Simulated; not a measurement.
# BaTiO3, a composed functional: a self-consistent calculation at fixed positions

Program: an electronic-structure code (development build), plane waves with its own PAW datasets. The cell matches entry 9014627 of the Crystallography Open Database, at 0.972 times its volume per atom.

## Input

Lengths are in Å, energies in eV and positions fractional. Keys for the starting density, mixing and convergence are left out.

```yaml
crystal:
  lattice:
    - [-3.94340379, 0.0, 0.0]
    - [0.0, -2.80900403, 2.81861339]
    - [0.0, 2.80900403, 2.81861339]
  atoms:
    - { symbol: Ba, position: [0.0, 0.0, 0.0] }
    - { symbol: Ti, position: [0.5, 0.5143, 0.5143] }
    - { symbol: O, position: [0.0, 0.489, 0.489] }
    - { symbol: O, position: [0.5, 0.99223, 0.50443] }
    - { symbol: O, position: [0.5, 0.50443, 0.99223] }
kpoints:
  mp_grid: { grid: [5, 5, 5], shift: [0.0, 0.5, 0.5] }
magnetization:
  spin_polarized: false
scf:
  occupations: { method: fermi_dirac }
  lower_state_search: "off"
hamiltonian:
  pseudopotentials: { kind: paw }
  xc:
    exchange: { pbe: { weight: 1.0, kappa: 0.748, mu: 0.2634 } }
    correlation: pbe
basis:
  ecutwfc: 420
```

## Result

- Free energy: -10220.4709 eV per cell, -2044.0942 eV per atom (its zero depends on the PAW datasets)
- Energy extrapolated to zero smearing: -10220.4709 eV per cell
- Valence electrons: 40
- k-points at the start of the run: 27
- Spin: not polarised

Electrons near each atom are the smooth valence density's integral over a sphere (radii in Å: Ba 1.40, Ti 1.40, O 0.95). The spheres may overlap, only waves up to 11 Å⁻¹ are summed, and the values aren't ionic charges.

| Atom | Electrons |
|---|---|
| Ba 1 | 7.47 |
| Ti 2 | 11.90 |
| O 3 | 5.74 |
| O 4 | 5.73 |
| O 5 | 5.73 |

Long-wave Fourier components of the smooth valence density, as its integral over the cell times exp(-iG·r), in electrons:

| h k l | d, Å | Re | Im |
|---|---|---|---|
| 0 0 1 | 3.979 | -8.49 | 0.83 |
| 0 1 0 | 3.979 | -8.49 | 0.83 |
| 1 0 0 | 3.943 | -8.52 | 0.00 |
| 0 1 1 | 2.819 | 5.37 | -0.84 |
| 0 1 -1 | 2.809 | 5.51 | 0.00 |
| 1 0 1 | 2.801 | 5.44 | -1.26 |
| 1 0 -1 | 2.801 | 5.44 | 1.26 |
| 1 1 0 | 2.801 | 5.44 | -1.26 |
| 1 -1 0 | 2.801 | 5.44 | 1.26 |
| 1 1 1 | 2.293 | 7.03 | 1.69 |
| 1 -1 -1 | 2.293 | 7.03 | -1.69 |
| 1 1 -1 | 2.288 | 6.93 | 0.00 |
| 1 -1 1 | 2.288 | 6.93 | 0.00 |
| 0 0 2 | 1.990 | 14.6 | -0.28 |

This state isn't known to be the ground state.
